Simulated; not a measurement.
# SeSnCa3, ωPBEh: a self-consistent calculation at fixed positions

Program: an electronic-structure code (development build), plane waves with its own PAW datasets. The cell is a known structure type with other elements put in, then strained and with its atoms displaced. It was generated, and needn't be a real material.

## Input

Lengths are in Å, energies in eV and positions fractional. Keys for the starting density, mixing and convergence are left out.

```yaml
crystal:
  lattice:
    - [5.253766, 0.001684, -0.013816]
    - [0.001684, 5.18853, 0.039344]
    - [-0.013816, 0.039344, 5.219204]
  atoms:
    - { symbol: Se, position: [0.993251, 0.002137, 0.002676] }
    - { symbol: Sn, position: [0.50573, 0.48984, 0.504373] }
    - { symbol: Ca, position: [0.017092, 0.501093, 0.494478] }
    - { symbol: Ca, position: [0.509581, 0.993826, 0.485449] }
    - { symbol: Ca, position: [0.501048, 0.492761, 0.999115] }
kpoints:
  mp_grid: { grid: [2, 2, 2], shift: [0, 0, 0] }
magnetization:
  spin_polarized: false
scf:
  occupations: { method: fermi_dirac }
hamiltonian:
  pseudopotentials: { kind: paw }
  xc: wpbeh
basis:
  ecutwfc: 420
```

## Result

The hybrid ran on the mesh above. Its free energy and density were then corrected to a 4×4×4 mesh, by adding the change that a PBE run showed between the two meshes.

- Free energy: -16951.1464 eV per cell, -3390.2293 eV per atom (its zero depends on the PAW datasets)
- Valence electrons: 60
- k-points at the start of the run: 8
- Spin: not polarised

Electrons near each atom are the smooth valence density's integral over a sphere (radii in Å: Se 1.40, Sn 1.40, Ca 1.40). The spheres may overlap, only waves up to 11 Å⁻¹ are summed, and the values aren't ionic charges.

| Atom | Electrons |
|---|---|
| Se 1 | 14.85 |
| Sn 2 | 13.05 |
| Ca 3 | 8.61 |
| Ca 4 | 8.63 |
| Ca 5 | 8.62 |

Long-wave Fourier components of the smooth valence density, as its integral over the cell times exp(-iG·r), in electrons:

| h k l | d, Å | Re | Im |
|---|---|---|---|
| 1 0 0 | 5.254 | -5.66 | 0.70 |
| 0 0 1 | 5.219 | -5.57 | -0.85 |
| 0 1 0 | 5.188 | -5.55 | -0.94 |
| 1 0 -1 | 3.712 | 15.8 | 0.68 |
| 0 1 1 | 3.707 | 15.8 | -1.01 |
| 1 1 0 | 3.693 | 15.8 | 1.77 |
| 1 0 1 | 3.693 | 15.7 | 0.38 |
| 1 -1 0 | 3.690 | 15.7 | 0.67 |
| 0 1 -1 | 3.652 | 15.6 | 0.74 |
| 1 -1 -1 | 3.034 | 19.5 | -0.76 |
| 1 1 1 | 3.025 | 19.6 | 0.32 |
| 1 1 -1 | 3.005 | 19.4 | -1.22 |
| 1 -1 1 | 2.993 | 19.5 | 0.78 |
| 2 0 0 | 2.627 | 31.6 | -1.34 |

This state isn't known to be the ground state.
